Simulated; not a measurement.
# Fe2B2Tm, PBE: a self-consistent calculation at fixed positions

Program: an electronic-structure code (development build), plane waves with its own PAW datasets. The cell matches entry 1510692 of the Crystallography Open Database, at 1.020 times its volume per atom.

## Input

Lengths are in Å, energies in eV and positions fractional. Keys for the starting density, mixing and convergence are left out.

```yaml
crystal:
  lattice:
    - [-1.76494499, 1.76494499, 4.70148733]
    - [1.76494499, -1.76494499, 4.70148733]
    - [1.76494499, 1.76494499, -4.70148733]
  atoms:
    - { symbol: Fe, position: [0.75, 0.25, 0.5] }
    - { symbol: Fe, position: [0.25, 0.75, 0.5] }
    - { symbol: B, position: [0.375, 0.375, 0.0] }
    - { symbol: B, position: [0.625, 0.625, 0.0] }
    - { symbol: Tm, position: [0.0, 0.0, 0.0] }
kpoints:
  mp_grid: { grid: [5, 5, 7], shift: [0.0, 0.0, 0.0] }
magnetization:
  spin_polarized: true
scf:
  occupations: { method: fermi_dirac }
hamiltonian:
  pseudopotentials: { kind: paw }
  xc: pbe
basis:
  ecutwfc: 420
```

## Result

- Free energy: -22186.1732 eV per cell, -4437.2346 eV per atom (its zero depends on the PAW datasets)
- Energy extrapolated to zero smearing: -22186.0249 eV per cell
- Valence electrons: 61
- k-points at the start of the run: 54
- Spin: collinear
- Total spin moment of the cell: about 4.0 μB

Electrons near each atom are the smooth valence density's integral over a sphere (radii in Å: Fe 1.40, B 1.15, Tm 1.40). The spheres may overlap, only waves up to 11 Å⁻¹ are summed, and the values aren't ionic charges. The spin moments are the program's own, from other spheres that don't overlap.

| Atom | Electrons | Spin moment, μB |
|---|---|---|
| Fe 1 | 16.29 | 1.32 |
| Fe 2 | 16.29 | 1.32 |
| B 3 | 2.91 | -0.09 |
| B 4 | 2.91 | -0.09 |
| Tm 5 | 20.97 | 1.51 |

Long-wave Fourier components of the smooth valence density, as its integral over the cell times exp(-iG·r), in electrons:

| h k l | d, Å | Re | Im |
|---|---|---|---|
| 1 1 -1 | 4.702 | -8.41 | 0.00 |
| 0 1 -1 | 3.305 | 14.3 | 0.00 |
| 1 0 0 | 3.305 | 14.3 | 0.00 |
| 0 1 0 | 3.305 | 14.3 | 0.00 |
| 1 0 -1 | 3.305 | 14.3 | 0.00 |
| 0 0 1 | 2.496 | -4.40 | 0.00 |
| 1 -1 0 | 2.496 | -4.40 | 0.00 |
| 2 2 -2 | 2.351 | 30.8 | 0.00 |
| 1 2 -2 | 2.344 | 14.5 | 0.00 |
| 1 2 -1 | 2.344 | 14.5 | 0.00 |
| 2 1 -1 | 2.344 | 14.5 | 0.00 |
| 2 1 -2 | 2.344 | 14.5 | 0.00 |
| 1 1 0 | 2.205 | 30.9 | 0.00 |
| 0 2 -1 | 2.205 | 30.9 | 0.00 |

This state isn't known to be the ground state. An open f shell has many self-consistent states, and a run often ends in a higher one.
